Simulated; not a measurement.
# Bi2O2Br2Cl, PBE: a self-consistent calculation at fixed positions

Program: an electronic-structure code (development build), plane waves with its own PAW datasets. The cell is a crystal's, with a point defect. It was generated, and needn't be a real material.

## Input

Lengths are in Å, energies in eV and positions fractional. Keys for the starting density, mixing and convergence are left out.

```yaml
crystal:
  lattice:
    - [4.391833, 0.024689, -0.125717]
    - [0.024689, 4.046797, -0.11165]
    - [-0.260092, -0.230991, 8.471134]
  atoms:
    - { symbol: Bi, position: [0.011183, 0.472953, 0.145905] }
    - { symbol: Bi, position: [0.541162, 0.006989, 0.86632] }
    - { symbol: O, position: [0.977224, 0.999957, 0.006846] }
    - { symbol: O, position: [0.535945, 0.494708, 0.015137] }
    - { symbol: Br, position: [0.045096, 0.532602, 0.64194] }
    - { symbol: Br, position: [0.494405, 0.009633, 0.343869] }
    - { symbol: Cl, position: [0.100692, 0.044451, 0.551152] }
kpoints:
  mp_grid: { grid: [4, 5, 2], shift: [0.0, 0.0, 0.5] }
magnetization:
  spin_polarized: false
scf:
  occupations: { method: methfessel_paxton, width: 0.0486 }
hamiltonian:
  pseudopotentials: { kind: paw }
  xc: pbe
total_charge: -2
basis:
  ecutwfc: 420
```

## Result

- Free energy: -32551.2430 eV per cell, -4650.1776 eV per atom (its zero depends on the PAW datasets)
- Energy extrapolated to zero smearing: -32551.2431 eV per cell
- Valence electrons: 65
- k-points at the start of the run: 20
- Spin: not polarised

Electrons near each atom are the smooth valence density's integral over a sphere (radii in Å: Bi 1.40, O 0.95, Br 1.40, Cl 1.28). The spheres may overlap, only waves up to 11 Å⁻¹ are summed, and the values aren't ionic charges.

| Atom | Electrons |
|---|---|
| Bi 1 | 12.84 |
| Bi 2 | 12.90 |
| O 3 | 5.66 |
| O 4 | 5.61 |
| Br 5 | 6.57 |
| Br 6 | 6.25 |
| Cl 7 | 6.68 |

Long-wave Fourier components of the smooth valence density, as its integral over the cell times exp(-iG·r), in electrons:

| h k l | d, Å | Re | Im |
|---|---|---|---|
| 0 0 1 | 8.451 | 15.4 | 0.18 |
| 1 0 0 | 4.386 | 4.17 | -0.49 |
| 0 0 2 | 4.225 | 7.66 | -4.15 |
| 0 1 0 | 4.042 | 4.98 | -3.00 |
| 1 0 -1 | 3.990 | -3.38 | 13.5 |
| 1 0 1 | 3.802 | -4.55 | -0.58 |
| 0 1 -1 | 3.726 | -1.82 | -10.6 |
| 0 1 1 | 3.572 | -4.47 | 9.19 |
| 1 0 -2 | 3.136 | 6.24 | 22.8 |
| 0 1 -2 | 3.003 | 4.19 | -19.7 |
| 1 1 0 | 2.986 | -9.68 | -0.01 |
| 1 -1 0 | 2.959 | -8.85 | 1.75 |
| 1 0 2 | 2.957 | -2.42 | -21.3 |
| 1 1 -1 | 2.889 | 2.63 | 1.37 |

This state isn't known to be the ground state.
